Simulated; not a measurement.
# Zn2Mn4O8, PBE +U: a self-consistent calculation at fixed positions

Program: an electronic-structure code (development build), plane waves with its own PAW datasets. The cell matches entry 9012842 of the Crystallography Open Database, at 1.045 times its volume per atom.

## Input

Lengths are in Å, energies in eV and positions fractional. Keys for the starting density, mixing and convergence are left out.

```yaml
crystal:
  lattice:
    - [-2.90288941, 2.90288941, 4.68561457]
    - [2.90288941, -2.90288941, 4.68561457]
    - [2.90288941, 2.90288941, -4.68561457]
  atoms:
    - { symbol: Zn, position: [0.0, 0.0, 0.0] }
    - { symbol: Zn, position: [0.75, 0.25, 0.5] }
    - { symbol: Mn, position: [0.875, 0.625, 0.25] }
    - { symbol: Mn, position: [0.375, 0.625, 0.25] }
    - { symbol: Mn, position: [0.375, 0.625, 0.75] }
    - { symbol: Mn, position: [0.375, 0.125, 0.75] }
    - { symbol: O, position: [0.613, 0.386, 0.227] }
    - { symbol: O, position: [0.136, 0.409, 0.273] }
    - { symbol: O, position: [0.159, 0.386, 0.773] }
    - { symbol: O, position: [0.136, 0.863, 0.727] }
    - { symbol: O, position: [0.137, 0.864, 0.273] }
    - { symbol: O, position: [0.614, 0.387, 0.773] }
    - { symbol: O, position: [0.591, 0.864, 0.727] }
    - { symbol: O, position: [0.614, 0.841, 0.227] }
kpoints:
  mp_grid: { grid: [4, 4, 5], shift: [0.5, 0.5, 0.5] }
magnetization:
  spin_polarized: true
scf:
  occupations: { method: cold, width: 0.1664 }
hamiltonian:
  pseudopotentials: { kind: paw }
  xc: pbe
  hubbard:
    projectors: all-electron-ortho-atomic
    sites: [{ species: Mn, l: d, u_eff: 6.32 }]
basis:
  ecutwfc: 420
```

## Result

- Free energy: -26765.4959 eV per cell, -1911.8211 eV per atom (its zero depends on the PAW datasets)
- Energy extrapolated to zero smearing: -26765.4959 eV per cell
- Valence electrons: 132
- k-points at the start of the run: 40 (the crystal's symmetry wasn't imposed)
- Spin: collinear
- Total spin moment of the cell: about 0.0 μB

Electrons near each atom are the smooth valence density's integral over a sphere (radii in Å: Zn 1.40, Mn 1.40, O 0.95). The spheres may overlap, only waves up to 11 Å⁻¹ are summed, and the values aren't ionic charges. The spin moments are the program's own, from other spheres that don't overlap.

| Atom | Electrons | Spin moment, μB |
|---|---|---|
| Zn 1 | 11.43 | 0.00 |
| Zn 2 | 11.43 | 0.00 |
| Mn 3 | 14.82 | -3.52 |
| Mn 4 | 14.82 | -3.52 |
| Mn 5 | 14.82 | 3.52 |
| Mn 6 | 14.82 | 3.52 |
| O 7 | 5.72 | -0.03 |
| O 8 | 5.72 | -0.03 |
| O 9 | 5.72 | 0.03 |
| O 10 | 5.72 | 0.03 |
| O 11 | 5.72 | -0.03 |
| O 12 | 5.72 | 0.03 |
| O 13 | 5.72 | 0.03 |
| O 14 | 5.72 | -0.03 |

Long-wave Fourier components of the smooth valence density, as its integral over the cell times exp(-iG·r), in electrons:

| h k l | d, Å | Re | Im |
|---|---|---|---|
| 0 1 0 | 4.935 | -11.0 | 11.0 |
| 0 1 -1 | 4.935 | -11.0 | -11.0 |
| 1 0 0 | 4.935 | -11.0 | -11.0 |
| 1 0 -1 | 4.935 | -11.0 | 11.0 |
| 0 2 -1 | 3.088 | 17.7 | 0.00 |
| 1 1 0 | 3.088 | 17.7 | 0.00 |
| 1 1 -2 | 3.088 | 17.7 | 0.00 |
| 2 0 -1 | 3.088 | 17.7 | 0.00 |
| 1 -1 1 | 2.903 | 17.2 | 0.00 |
| 1 -1 -1 | 2.903 | 17.2 | 0.00 |
| 1 2 -2 | 2.751 | 20.9 | -20.9 |
| 1 2 -1 | 2.751 | 20.9 | 20.9 |
| 2 1 -2 | 2.751 | 20.9 | 20.9 |
| 2 1 -1 | 2.751 | 20.9 | -20.9 |

This state isn't known to be the ground state.
